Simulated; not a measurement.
# La2S4Rb2, a composed functional: a self-consistent calculation at fixed positions

Program: an electronic-structure code (development build), plane waves with its own PAW datasets. The cell is a known structure type with other elements put in, at an estimated volume, with no exact symmetry. It was generated, and needn't be a real material.

## Input

Lengths are in Å, energies in eV and positions fractional. Keys for the starting density, mixing and convergence are left out.

```yaml
crystal:
  lattice:
    - [6.45322499, 3.75902576, -0.01774084]
    - [-2.13448185, 3.73028502, 0.00651503]
    - [-2.16435617, 1.23956336, 7.66675951]
  atoms:
    - { symbol: La, position: [0.21582, 0.223372, 0.470283] }
    - { symbol: La, position: [0.759376, 0.79708, 0.495091] }
    - { symbol: S, position: [0.124559, 0.50561, 0.697696] }
    - { symbol: S, position: [0.653399, 0.161707, 0.678091] }
    - { symbol: S, position: [0.411102, 0.741519, 0.271163] }
    - { symbol: S, position: [0.880334, 0.387336, 0.311848] }
    - { symbol: Rb, position: [0.027079, 0.074053, 0.007782] }
    - { symbol: Rb, position: [0.468764, 0.426239, 0.99593] }
kpoints:
  mp_grid: { grid: [3, 4, 3], shift: [0.5, 0.5, 0.5] }
magnetization:
  spin_polarized: false
scf:
  occupations: { method: fermi_dirac }
  lower_state_search: "off"
hamiltonian:
  pseudopotentials: { kind: paw }
  xc: { exchange: { rpbe: 0.54, rpw86: 0.46 }, correlation: pbesol }
basis:
  ecutwfc: 420
```

## Result

- Free energy: -22840.7601 eV per cell, -2855.0950 eV per atom (its zero depends on the PAW datasets)
- Energy extrapolated to zero smearing: -22840.7601 eV per cell
- Valence electrons: 64
- k-points at the start of the run: 18
- Spin: not polarised

Electrons near each atom are the smooth valence density's integral over a sphere (radii in Å: La 1.40, S 1.32, Rb 1.40). The spheres may overlap, only waves up to 11 Å⁻¹ are summed, and the values aren't ionic charges.

| Atom | Electrons |
|---|---|
| La 1 | 8.23 |
| La 2 | 8.25 |
| S 3 | 5.42 |
| S 4 | 5.38 |
| S 5 | 5.34 |
| S 6 | 5.48 |
| Rb 7 | 7.49 |
| Rb 8 | 7.49 |

Long-wave Fourier components of the smooth valence density, as its integral over the cell times exp(-iG·r), in electrons:

| h k l | d, Å | Re | Im |
|---|---|---|---|
| 0 0 1 | 7.660 | -9.52 | -2.48 |
| 1 0 0 | 7.366 | 2.48 | -1.10 |
| 1 0 -1 | 5.810 | -1.74 | -5.28 |
| 1 0 1 | 4.920 | -3.60 | -3.39 |
| 0 1 1 | 4.141 | 2.49 | -2.56 |
| 0 1 0 | 4.135 | -2.52 | -7.26 |
| 0 0 2 | 3.830 | 9.83 | 0.49 |
| 1 1 0 | 3.689 | -1.03 | -0.61 |
| 2 0 0 | 3.683 | 0.14 | -1.47 |
| 1 -1 -1 | 3.668 | 2.67 | -0.62 |
| 1 0 -2 | 3.654 | 0.62 | -1.86 |
| 2 0 -1 | 3.556 | 7.24 | 4.56 |
| 1 1 1 | 3.554 | 5.72 | -2.07 |
| 1 -1 0 | 3.527 | 8.53 | 6.75 |

This state isn't known to be the ground state.
